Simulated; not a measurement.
# Cs2Al6Mn2, r2SCAN: a self-consistent calculation at fixed positions

Program: an electronic-structure code (development build), plane waves with its own PAW datasets. The cell is a crystal's, with a point defect. It was generated, and needn't be a real material.

## Input

Lengths are in Å, energies in eV and positions fractional. Keys for the starting density, mixing and convergence are left out.

```yaml
crystal:
  lattice:
    - [6.683255, 0.014619, 0.004523]
    - [-3.328967, 5.75699, -0.012916]
    - [0.003843, -0.010452, 5.691803]
  atoms:
    - { symbol: Cs, position: [0.341056, 0.669526, 0.761528] }
    - { symbol: Cs, position: [0.660861, 0.330069, 0.237181] }
    - { symbol: Al, position: [0.162748, 0.844969, 0.25706] }
    - { symbol: Mn, position: [0.340819, 0.183104, 0.740336] }
    - { symbol: Al, position: [0.153894, 0.320253, 0.256747] }
    - { symbol: Al, position: [0.848124, 0.179894, 0.761018] }
    - { symbol: Al, position: [0.661173, 0.827485, 0.259106] }
    - { symbol: Al, position: [0.831802, 0.664129, 0.764375] }
    - { symbol: Al, position: [0.996916, 0.998534, 0.999165] }
    - { symbol: Mn, position: [0.001627, 0.002478, 0.50761] }
kpoints:
  mp_grid: { grid: [3, 3, 3], shift: [0.5, 0.0, 0.0] }
magnetization:
  spin_polarized: false
scf:
  occupations: { method: fermi_dirac, width: 0.0341 }
  lower_state_search: "off"
hamiltonian:
  pseudopotentials: { kind: paw }
  xc: r2scan
basis:
  ecutwfc: 500
```

## Result

- Free energy: -22412.1900 eV per cell, -2241.2190 eV per atom (its zero depends on the PAW datasets)
- Energy extrapolated to zero smearing: -22412.1756 eV per cell
- Valence electrons: 66
- k-points at the start of the run: 14
- Spin: not polarised

Electrons near each atom are the smooth valence density's integral over a sphere (radii in Å: Cs 1.40, Al 1.40, Mn 1.40). The spheres may overlap, only waves up to 11 Å⁻¹ are summed, and the values aren't ionic charges.

| Atom | Electrons |
|---|---|
| Cs 1 | 6.79 |
| Cs 2 | 6.79 |
| Al 3 | 2.09 |
| Mn 4 | 14.20 |
| Al 5 | 2.09 |
| Al 6 | 2.06 |
| Al 7 | 2.01 |
| Al 8 | 2.04 |
| Al 9 | 2.76 |
| Mn 10 | 15.02 |

Long-wave Fourier components of the smooth valence density, as its integral over the cell times exp(-iG·r), in electrons:

| h k l | d, Å | Re | Im |
|---|---|---|---|
| 1 0 0 | 5.793 | 4.57 | -9.69 |
| 1 -1 0 | 5.771 | 17.9 | -9.46 |
| 0 1 0 | 5.764 | 15.8 | -10.9 |
| 0 0 1 | 5.692 | -11.3 | 12.1 |
| 1 0 -1 | 4.061 | -26.0 | 6.38 |
| 1 0 1 | 4.059 | 4.37 | -4.42 |
| 1 -1 1 | 4.059 | -9.00 | 7.04 |
| 0 1 -1 | 4.058 | -15.4 | -3.85 |
| 1 -1 -1 | 4.046 | -14.5 | -6.07 |
| 0 1 1 | 4.043 | -7.93 | 5.51 |
| 2 -1 0 | 3.342 | 7.54 | -0.25 |
| 1 1 0 | 3.338 | 7.66 | 0.91 |
| 1 -2 0 | 3.325 | 27.8 | 1.81 |
| 2 0 0 | 2.897 | 2.95 | 8.74 |

This state isn't known to be the ground state.
